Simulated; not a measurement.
# Y6Ag6Mg6, r2SCAN: a self-consistent calculation at fixed positions

Program: an electronic-structure code (development build), plane waves with its own PAW datasets. The cell is strained, with displaced atoms. It was generated, and needn't be a real material.

## Input

Lengths are in Å, energies in eV and positions fractional. Keys for the starting density, mixing and convergence are left out.

```yaml
crystal:
  lattice:
    - [3.933029, 6.380624, -0.017365]
    - [-3.805129, 6.29595, 4.396978]
    - [-0.123602, 0.049701, 8.59985]
  atoms:
    - { symbol: "Y", position: [0.610154, 0.392433, 0.040993] }
    - { symbol: "Y", position: [0.602777, 0.398364, 0.541864] }
    - { symbol: "Y", position: [0.40023, 0.989157, 0.260695] }
    - { symbol: "Y", position: [0.407017, 0.003533, 0.735629] }
    - { symbol: "Y", position: [0.007893, 0.583755, 0.44751] }
    - { symbol: "Y", position: [0.990827, 0.593699, 0.96091] }
    - { symbol: Ag, position: [0.321713, 0.34111, 0.33401] }
    - { symbol: Ag, position: [0.348698, 0.315145, 0.840601] }
    - { symbol: Ag, position: [0.649182, 0.657816, 0.17424] }
    - { symbol: Ag, position: [0.665747, 0.656208, 0.667338] }
    - { symbol: Ag, position: [0.993063, 0.007614, 0.239273] }
    - { symbol: Ag, position: [0.99228, 0.990367, 0.746492] }
    - { symbol: Mg, position: [0.243739, 0.744916, 0.124282] }
    - { symbol: Mg, position: [0.248038, 0.738314, 0.632763] }
    - { symbol: Mg, position: [0.735244, 0.005314, 0.010136] }
    - { symbol: Mg, position: [0.753182, 0.987811, 0.510416] }
    - { symbol: Mg, position: [0.005246, 0.229018, 0.378509] }
    - { symbol: Mg, position: [0.987879, 0.241939, 0.883166] }
kpoints:
  mp_grid: { grid: [3, 3, 3], shift: [0.0, 0.0, 0.0] }
magnetization:
  spin_polarized: false
scf:
  occupations: { method: cold, width: 0.2386 }
  lower_state_search: "off"
hamiltonian:
  pseudopotentials: { kind: paw }
  xc: r2scan
basis:
  ecutwfc: 500
```

## Result

- Free energy: -80344.9569 eV per cell, -4463.6087 eV per atom (its zero depends on the PAW datasets)
- Energy extrapolated to zero smearing: -80344.9406 eV per cell
- Valence electrons: 240
- k-points at the start of the run: 14
- Spin: not polarised

Electrons near each atom are the smooth valence density's integral over a sphere (radii in Å: Y 1.40, Ag 1.40, Mg 1.40). The spheres may overlap, only waves up to 11 Å⁻¹ are summed, and the values aren't ionic charges.

| Atom | Electrons |
|---|---|
| Y 1 | 8.78 |
| Y 2 | 8.77 |
| Y 3 | 8.75 |
| Y 4 | 8.74 |
| Y 5 | 8.73 |
| Y 6 | 8.75 |
| Ag 7 | 18.21 |
| Ag 8 | 18.18 |
| Ag 9 | 18.19 |
| Ag 10 | 18.20 |
| Ag 11 | 18.27 |
| Ag 12 | 18.23 |
| Mg 13 | 9.01 |
| Mg 14 | 8.98 |
| Mg 15 | 9.02 |
| Mg 16 | 9.01 |
| Mg 17 | 9.03 |
| Mg 18 | 9.01 |

Long-wave Fourier components of the smooth valence density, as its integral over the cell times exp(-iG·r), in electrons:

| h k l | d, Å | Re | Im |
|---|---|---|---|
| 0 1 1 | 7.268 | 0.67 | -0.16 |
| 0 0 1 | 7.061 | 0.05 | -1.27 |
| 1 0 0 | 6.647 | 4.90 | 2.20 |
| 0 1 0 | 6.475 | 6.43 | -1.96 |
| 1 1 0 | 6.324 | 10.2 | -0.15 |
| 1 0 -1 | 5.653 | 2.77 | 3.28 |
| 1 1 1 | 5.636 | -0.62 | 0.53 |
| 1 -1 -1 | 4.400 | -9.41 | -1.63 |
| 1 0 1 | 4.299 | -3.13 | -0.16 |
| 0 1 2 | 4.298 | 36.7 | -7.50 |
| 1 2 1 | 4.204 | -4.24 | 0.35 |
| 1 1 -1 | 4.129 | 5.41 | 1.43 |
| 0 2 1 | 3.907 | -4.95 | -4.75 |
| 1 -1 0 | 3.836 | 53.6 | 4.39 |

This state isn't known to be the ground state.
